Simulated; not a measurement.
# Rb, r2SCAN: a self-consistent calculation at fixed positions

Program: an electronic-structure code (development build), plane waves with its own PAW datasets. The system is an isolated atom, molecule or cluster in a periodic box.

## Input

Lengths are in Å, energies in eV and positions fractional. Keys for the starting density, mixing and convergence are left out.

```yaml
crystal:
  lattice:
    - [8.542094, 0.0, 0.0]
    - [0.0, 8.542094, 0.0]
    - [0.0, 0.0, 8.542094]
  atoms:
    - { symbol: Rb, position: [0.5, 0.5, 0.5], spin: 1.0 }
kpoints:
  mp_grid: { grid: [1, 1, 1], shift: [0.0, 0.0, 0.0] }
magnetization:
  spin_polarized: true
scf:
  occupations: { method: gaussian, width: 0.1211 }
hamiltonian:
  pseudopotentials: { kind: paw }
  xc: r2scan
basis:
  ecutwfc: 500
```

## Result

- Free energy: -3277.5867 eV per cell, -3277.5867 eV per atom (its zero depends on the PAW datasets)
- Energy extrapolated to zero smearing: -3277.5866 eV per cell
- Valence electrons: 9
- k-points at the start of the run: 1
- Spin: collinear
- Total spin moment of the cell: about 1.0 μB

Electrons near each atom are the smooth valence density's integral over a sphere (radii in Å: Rb 1.40). The spheres may overlap, only waves up to 11 Å⁻¹ are summed, and the values aren't ionic charges. The spin moments are the program's own, from other spheres that don't overlap.

| Atom | Electrons | Spin moment, μB |
|---|---|---|
| Rb 1 | 7.42 | 0.74 |

Long-wave Fourier components of the smooth valence density, as its integral over the cell times exp(-iG·r), in electrons:

| h k l | d, Å | Re | Im |
|---|---|---|---|
| 0 0 1 | 8.542 | -7.72 | 0.00 |
| 0 1 0 | 8.542 | -7.72 | 0.00 |
| 1 0 0 | 8.542 | -7.72 | 0.00 |
| 0 1 1 | 6.040 | 6.93 | 0.00 |
| 0 1 -1 | 6.040 | 6.93 | 0.00 |
| 1 0 1 | 6.040 | 6.93 | 0.00 |
| 1 0 -1 | 6.040 | 6.93 | 0.00 |
| 1 1 0 | 6.040 | 6.93 | 0.00 |
| 1 -1 0 | 6.040 | 6.93 | 0.00 |
| 1 1 1 | 4.932 | -6.32 | 0.00 |
| 1 1 -1 | 4.932 | -6.32 | 0.00 |
| 1 -1 1 | 4.932 | -6.32 | 0.00 |
| 1 -1 -1 | 4.932 | -6.32 | 0.00 |
| 0 0 2 | 4.271 | 5.83 | 0.00 |

This state isn't known to be the ground state.
